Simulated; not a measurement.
# Ho4Ge8Ir4, PBE: a self-consistent calculation at fixed positions

Program: an electronic-structure code (development build), plane waves with its own PAW datasets. The cell matches entry 1526087 of the Crystallography Open Database, at 1.036 times its volume per atom.

## Input

Lengths are in Å, energies in eV and positions fractional. Keys for the starting density, mixing and convergence are left out.

```yaml
crystal:
  lattice:
    - [0.0, 0.0, 8.917887]
    - [4.290949, 0.0, 0.0]
    - [2.145474, 8.080444, -4.458944]
  atoms:
    - { symbol: Ho, position: [0.2543, 0.0, 0.0] }
    - { symbol: Ho, position: [0.7457, 0.0, 0.0] }
    - { symbol: Ge, position: [0.0866, 0.4134, 0.1732] }
    - { symbol: Ge, position: [0.9134, 0.5866, 0.8268] }
    - { symbol: Ge, position: [0.5768, 0.4232, 0.1536] }
    - { symbol: Ge, position: [0.4232, 0.5768, 0.8464] }
    - { symbol: Ho, position: [0.7176, 0.7824, 0.4352] }
    - { symbol: Ho, position: [0.2824, 0.2176, 0.5648] }
    - { symbol: Ge, position: [0.6371, 0.2059, 0.5882] }
    - { symbol: Ge, position: [0.0489, 0.7941, 0.4118] }
    - { symbol: Ge, position: [0.3629, 0.7941, 0.4118] }
    - { symbol: Ge, position: [0.9511, 0.2059, 0.5882] }
    - { symbol: Ir, position: [0.3761, 0.3554, 0.2892] }
    - { symbol: Ir, position: [0.0869, 0.6446, 0.7108] }
    - { symbol: Ir, position: [0.6239, 0.6446, 0.7108] }
    - { symbol: Ir, position: [0.9131, 0.3554, 0.2892] }
kpoints:
  mp_grid: { grid: [3, 4, 3], shift: [0.0, 0.0, 0.5] }
magnetization:
  spin_polarized: false
scf:
  occupations: { method: fermi_dirac }
  lower_state_search: "off"
hamiltonian:
  pseudopotentials: { kind: paw }
  xc: pbe
basis:
  ecutwfc: 420
```

## Result

- Free energy: -127379.1789 eV per cell, -7961.1987 eV per atom (its zero depends on the PAW datasets)
- Energy extrapolated to zero smearing: -127377.7749 eV per cell
- Valence electrons: 264
- k-points at the start of the run: 14
- Spin: not polarised

Electrons near each atom are the smooth valence density's integral over a sphere (radii in Å: Ho 1.40, Ge 1.40, Ir 1.40). The spheres may overlap, only waves up to 11 Å⁻¹ are summed, and the values aren't ionic charges.

| Atom | Electrons |
|---|---|
| Ho 1 | 18.85 |
| Ho 2 | 18.85 |
| Ge 3 | 13.41 |
| Ge 4 | 13.41 |
| Ge 5 | 13.05 |
| Ge 6 | 13.05 |
| Ho 7 | 19.09 |
| Ho 8 | 19.09 |
| Ge 9 | 13.30 |
| Ge 10 | 13.30 |
| Ge 11 | 13.30 |
| Ge 12 | 13.30 |
| Ir 13 | 16.28 |
| Ir 14 | 16.28 |
| Ir 15 | 16.28 |
| Ir 16 | 16.28 |

Long-wave Fourier components of the smooth valence density, as its integral over the cell times exp(-iG·r), in electrons:

| h k l | d, Å | Re | Im |
|---|---|---|---|
| 0 0 1 | 8.080 | -29.8 | 0.00 |
| 1 0 0 | 7.808 | 2.64 | 0.00 |
| 1 0 -1 | 7.808 | 2.64 | 0.00 |
| 1 0 1 | 4.611 | -10.6 | 0.00 |
| 1 0 -2 | 4.611 | -10.6 | 0.00 |
| 2 0 -1 | 4.459 | -23.2 | 0.00 |
| 0 1 1 | 4.147 | -19.4 | 0.00 |
| 0 1 0 | 4.147 | -19.4 | 0.00 |
| 0 0 2 | 4.040 | 9.26 | 0.00 |
| 2 0 0 | 3.904 | -11.7 | 0.00 |
| 2 0 -2 | 3.904 | -11.7 | 0.00 |
| 1 -1 -1 | 3.867 | -13.9 | 0.00 |
| 1 1 0 | 3.867 | -13.9 | 0.00 |
| 1 -1 0 | 3.488 | 10.4 | 0.00 |

This state isn't known to be the ground state.
